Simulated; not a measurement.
# ErB2Ni3, r2SCAN: a self-consistent calculation at fixed positions

Program: an electronic-structure code (development build), plane waves with its own PAW datasets. The cell is a known structure type with other elements put in, at an estimated volume. It was generated, and needn't be a real material.

## Input

Lengths are in Å, energies in eV and positions fractional. Keys for the starting density, mixing and convergence are left out.

```yaml
crystal:
  lattice:
    - [5.217566, 0.0, 0.0]
    - [-2.608783, 4.518549, 0.0]
    - [0.0, 0.0, 2.882465]
  atoms:
    - { symbol: Er, position: [0.0, 0.0, 0.0] }
    - { symbol: B, position: [0.3333, 0.6667, 0.0] }
    - { symbol: B, position: [0.6666, 0.3333, 0.0] }
    - { symbol: Ni, position: [0.5, 0.0, 0.5] }
    - { symbol: Ni, position: [0.5, 0.5, 0.5] }
    - { symbol: Ni, position: [0.0, 0.5, 0.5] }
kpoints:
  mp_grid: { grid: [4, 4, 6], shift: [0.0, 0.0, 0.5] }
magnetization:
  spin_polarized: false
scf:
  occupations: { method: fermi_dirac }
  lower_state_search: standard
hamiltonian:
  pseudopotentials: { kind: paw }
  xc: r2scan
basis:
  ecutwfc: 500
```

## Result

- Free energy: -29948.1118 eV per cell, -4991.3520 eV per atom (its zero depends on the PAW datasets)
- Energy extrapolated to zero smearing: -29947.9061 eV per cell
- Valence electrons: 82
- k-points at the start of the run: 21
- Spin: not polarised

Electrons near each atom are the smooth valence density's integral over a sphere (radii in Å: Er 1.40, B 1.15, Ni 1.38). The spheres may overlap, only waves up to 11 Å⁻¹ are summed, and the values aren't ionic charges.

| Atom | Electrons |
|---|---|
| Er 1 | 20.14 |
| B 2 | 2.94 |
| B 3 | 2.94 |
| Ni 4 | 18.24 |
| Ni 5 | 18.24 |
| Ni 6 | 18.24 |

Long-wave Fourier components of the smooth valence density, as its integral over the cell times exp(-iG·r), in electrons:

| h k l | d, Å | Re | Im |
|---|---|---|---|
| 0 1 0 | 4.519 | -0.06 | 0.00 |
| 1 0 0 | 4.519 | -0.06 | 0.00 |
| 1 -1 0 | 4.519 | -0.06 | 0.00 |
| 0 0 1 | 2.882 | -23.3 | 0.00 |
| 1 1 0 | 2.609 | 2.50 | 0.00 |
| 1 -2 0 | 2.609 | 2.50 | 0.00 |
| 2 -1 0 | 2.609 | 2.50 | 0.00 |
| 0 1 1 | 2.430 | 23.6 | 0.00 |
| 0 1 -1 | 2.430 | 23.6 | 0.00 |
| 1 0 1 | 2.430 | 23.6 | 0.00 |
| 1 0 -1 | 2.430 | 23.6 | 0.00 |
| 1 -1 1 | 2.430 | 23.6 | 0.00 |
| 1 -1 -1 | 2.430 | 23.6 | 0.00 |
| 0 2 0 | 2.259 | 45.4 | 0.00 |

This state isn't known to be the ground state.
